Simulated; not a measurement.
# Sr2Zn4, a composed functional: a self-consistent calculation at fixed positions

Program: an electronic-structure code (development build), plane waves with its own PAW datasets. The cell is strained, with displaced atoms. It was generated, and needn't be a real material.

## Input

Lengths are in Å, energies in eV and positions fractional. Keys for the starting density, mixing and convergence are left out.

```yaml
crystal:
  lattice:
    - [-2.53151, 3.998245, 4.132049]
    - [4.712291, -0.071769, -0.1428]
    - [2.414448, 3.791336, -3.997341]
  atoms:
    - { symbol: Sr, position: [0.293975, 0.099879, 0.206407] }
    - { symbol: Sr, position: [0.707301, 0.929037, 0.827073] }
    - { symbol: Zn, position: [0.23015, 0.326332, 0.64793] }
    - { symbol: Zn, position: [0.900815, 0.390543, 0.208926] }
    - { symbol: Zn, position: [0.77815, 0.671057, 0.390366] }
    - { symbol: Zn, position: [0.133638, 0.672617, 0.774395] }
kpoints:
  mp_grid: { grid: [3, 5, 4], shift: [0.0, 0.5, 0.5] }
magnetization:
  spin_polarized: false
scf:
  occupations: { method: fermi_dirac }
  lower_state_search: "off"
hamiltonian:
  pseudopotentials: { kind: paw }
  xc: { exchange: { rpbe: 0.88, slater: 0.12 }, correlation: lyp }
basis:
  ecutwfc: 420
```

## Result

- Free energy: -20310.9914 eV per cell, -3385.1652 eV per atom (its zero depends on the PAW datasets)
- Energy extrapolated to zero smearing: -20310.9317 eV per cell
- Valence electrons: 68
- k-points at the start of the run: 30
- Spin: not polarised

Electrons near each atom are the smooth valence density's integral over a sphere (radii in Å: Sr 1.40, Zn 1.40). The spheres may overlap, only waves up to 11 Å⁻¹ are summed, and the values aren't ionic charges.

| Atom | Electrons |
|---|---|
| Sr 1 | 8.07 |
| Sr 2 | 8.06 |
| Zn 3 | 11.26 |
| Zn 4 | 11.23 |
| Zn 5 | 11.20 |
| Zn 6 | 11.30 |

Long-wave Fourier components of the smooth valence density, as its integral over the cell times exp(-iG·r), in electrons:

| h k l | d, Å | Re | Im |
|---|---|---|---|
| 1 0 0 | 5.663 | 15.0 | -1.81 |
| 0 0 1 | 5.480 | -4.71 | 1.41 |
| 1 -1 -1 | 4.160 | 2.97 | 1.94 |
| 1 -1 0 | 4.079 | -0.28 | -2.00 |
| 1 0 -1 | 3.986 | -15.7 | 1.05 |
| 0 1 1 | 3.976 | -0.35 | 0.79 |
| 0 1 0 | 3.951 | -10.7 | 1.40 |
| 1 0 1 | 3.892 | 15.3 | -1.28 |
| 2 -1 -1 | 2.953 | -14.0 | -2.07 |
| 2 -1 0 | 2.904 | -10.9 | -1.18 |
| 1 -1 -2 | 2.862 | 7.64 | -1.13 |
| 2 0 0 | 2.832 | -21.3 | 0.51 |
| 1 -1 1 | 2.784 | -23.3 | 2.46 |
| 0 1 2 | 2.784 | -17.0 | 5.21 |

This state isn't known to be the ground state.
